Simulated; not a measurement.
# Pb4As2O6Cl4, a composed functional: a self-consistent calculation at fixed positions

Program: an electronic-structure code (development build), plane waves with its own PAW datasets. The cell is strained, with displaced atoms. It was generated, and needn't be a real material.

## Input

Lengths are in Å, energies in eV and positions fractional. Keys for the starting density, mixing and convergence are left out.

```yaml
crystal:
  lattice:
    - [6.369014, 0.081468, 0.025484]
    - [0.07022, 5.517678, 0.031871]
    - [-0.074251, 0.052181, 9.382033]
  atoms:
    - { symbol: Pb, position: [0.277615, 0.259639, 0.443196] }
    - { symbol: Pb, position: [0.720836, 0.724077, 0.557331] }
    - { symbol: Pb, position: [0.534532, 0.239325, 0.837114] }
    - { symbol: Pb, position: [0.46237, 0.757002, 0.17137] }
    - { symbol: As, position: [0.778931, 0.244078, 0.315982] }
    - { symbol: As, position: [0.2124, 0.735262, 0.684861] }
    - { symbol: O, position: [0.73428, 0.247922, 0.126612] }
    - { symbol: O, position: [0.25834, 0.74941, 0.876927] }
    - { symbol: O, position: [0.599238, 0.005259, 0.352452] }
    - { symbol: O, position: [0.396481, 0.519174, 0.647549] }
    - { symbol: O, position: [0.388993, 0.99929, 0.644433] }
    - { symbol: O, position: [0.592867, 0.487902, 0.356151] }
    - { symbol: Cl, position: [0.242395, 0.236273, 0.090267] }
    - { symbol: Cl, position: [0.779733, 0.751114, 0.902482] }
    - { symbol: Cl, position: [0.886735, 0.23926, 0.667319] }
    - { symbol: Cl, position: [0.118077, 0.749218, 0.332707] }
kpoints:
  mp_grid: { grid: [3, 3, 2], shift: [0.5, 0.0, 0.0] }
magnetization:
  spin_polarized: false
scf:
  occupations: { method: gaussian, width: 0.0107 }
  lower_state_search: "off"
hamiltonian:
  pseudopotentials: { kind: paw }
  xc: { exchange: rpw86, correlation: pbe }
basis:
  ecutwfc: 420
```

## Result

- Free energy: -65559.2043 eV per cell, -4097.4503 eV per atom (its zero depends on the PAW datasets)
- Energy extrapolated to zero smearing: -65559.2034 eV per cell
- Valence electrons: 150
- k-points at the start of the run: 10
- Spin: not polarised

Electrons near each atom are the smooth valence density's integral over a sphere (radii in Å: Pb 1.40, As 1.40, O 0.95, Cl 1.28). The spheres may overlap, only waves up to 11 Å⁻¹ are summed, and the values aren't ionic charges.

| Atom | Electrons |
|---|---|
| Pb 1 | 11.79 |
| Pb 2 | 11.79 |
| Pb 3 | 11.75 |
| Pb 4 | 11.80 |
| As 5 | 15.04 |
| As 6 | 15.13 |
| O 7 | 5.52 |
| O 8 | 5.49 |
| O 9 | 5.70 |
| O 10 | 5.79 |
| O 11 | 5.63 |
| O 12 | 5.70 |
| Cl 13 | 6.11 |
| Cl 14 | 6.08 |
| Cl 15 | 6.21 |
| Cl 16 | 6.22 |

Long-wave Fourier components of the smooth valence density, as its integral over the cell times exp(-iG·r), in electrons:

| h k l | d, Å | Re | Im |
|---|---|---|---|
| 0 0 1 | 9.382 | -24.0 | -0.09 |
| 1 0 0 | 6.367 | -29.9 | -0.98 |
| 0 1 0 | 5.516 | -0.91 | -0.04 |
| 1 0 -1 | 5.279 | -18.3 | -1.89 |
| 1 0 1 | 5.258 | 14.5 | 1.99 |
| 0 1 1 | 4.779 | -13.8 | -2.04 |
| 0 1 -1 | 4.732 | 20.3 | 1.33 |
| 0 0 2 | 4.691 | -18.1 | 0.72 |
| 1 1 0 | 4.223 | 15.8 | 1.78 |
| 1 -1 0 | 4.117 | -16.4 | -0.89 |
| 1 1 1 | 3.860 | -6.99 | 0.42 |
| 1 1 -1 | 3.842 | 17.0 | 1.69 |
| 1 -1 -1 | 3.786 | -18.7 | -1.41 |
| 1 0 -2 | 3.784 | 17.0 | 0.32 |

This state isn't known to be the ground state.
